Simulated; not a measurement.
# In2Bi2, r2SCAN: a self-consistent calculation at fixed positions

Program: an electronic-structure code (development build), plane waves with its own PAW datasets. The cell is strained, with displaced atoms. It was generated, and needn't be a real material.

## Input

Lengths are in Å, energies in eV and positions fractional. Keys for the starting density, mixing and convergence are left out.

```yaml
crystal:
  lattice:
    - [4.732757, -0.009001, -0.13733]
    - [-0.009001, 4.871689, -0.047488]
    - [-0.134026, -0.046345, 4.711582]
  atoms:
    - { symbol: In, position: [0.024176, 0.995121, 0.008068] }
    - { symbol: In, position: [0.486933, 0.562089, 0.091235] }
    - { symbol: Bi, position: [0.994145, 0.580346, 0.400682] }
    - { symbol: Bi, position: [0.456676, 0.986597, 0.543522] }
kpoints:
  mp_grid: { grid: [4, 4, 4], shift: [0.0, 0.0, 0.0] }
magnetization:
  spin_polarized: false
scf:
  occupations: { method: fermi_dirac }
  lower_state_search: "off"
hamiltonian:
  pseudopotentials: { kind: paw }
  xc: r2scan
basis:
  ecutwfc: 500
```

## Result

- Free energy: -36043.9576 eV per cell, -9010.9894 eV per atom (its zero depends on the PAW datasets)
- Energy extrapolated to zero smearing: -36043.9303 eV per cell
- Valence electrons: 56
- k-points at the start of the run: 36
- Spin: not polarised

Electrons near each atom are the smooth valence density's integral over a sphere (radii in Å: In 1.40, Bi 1.40). The spheres may overlap, only waves up to 11 Å⁻¹ are summed, and the values aren't ionic charges.

| Atom | Electrons |
|---|---|
| In 1 | 11.50 |
| In 2 | 11.57 |
| Bi 3 | 13.01 |
| Bi 4 | 12.90 |

Long-wave Fourier components of the smooth valence density, as its integral over the cell times exp(-iG·r), in electrons:

| h k l | d, Å | Re | Im |
|---|---|---|---|
| 0 1 0 | 4.871 | 2.15 | 10.7 |
| 1 0 0 | 4.727 | 0.32 | -4.96 |
| 0 0 1 | 4.705 | -1.30 | -9.48 |
| 1 0 -1 | 3.435 | 1.90 | 3.73 |
| 0 1 -1 | 3.418 | -4.48 | -12.1 |
| 1 -1 0 | 3.400 | -0.81 | -3.98 |
| 1 1 0 | 3.384 | -0.11 | -2.64 |
| 0 1 1 | 3.351 | 3.65 | 9.35 |
| 1 0 1 | 3.243 | 2.57 | -3.09 |
| 1 1 -1 | 2.822 | 23.3 | -0.84 |
| 1 -1 -1 | 2.793 | 24.3 | 7.83 |
| 1 -1 1 | 2.720 | 23.3 | 3.58 |
| 1 1 1 | 2.679 | 24.7 | -4.73 |
| 0 2 0 | 2.436 | 19.7 | -8.06 |

This state isn't known to be the ground state.
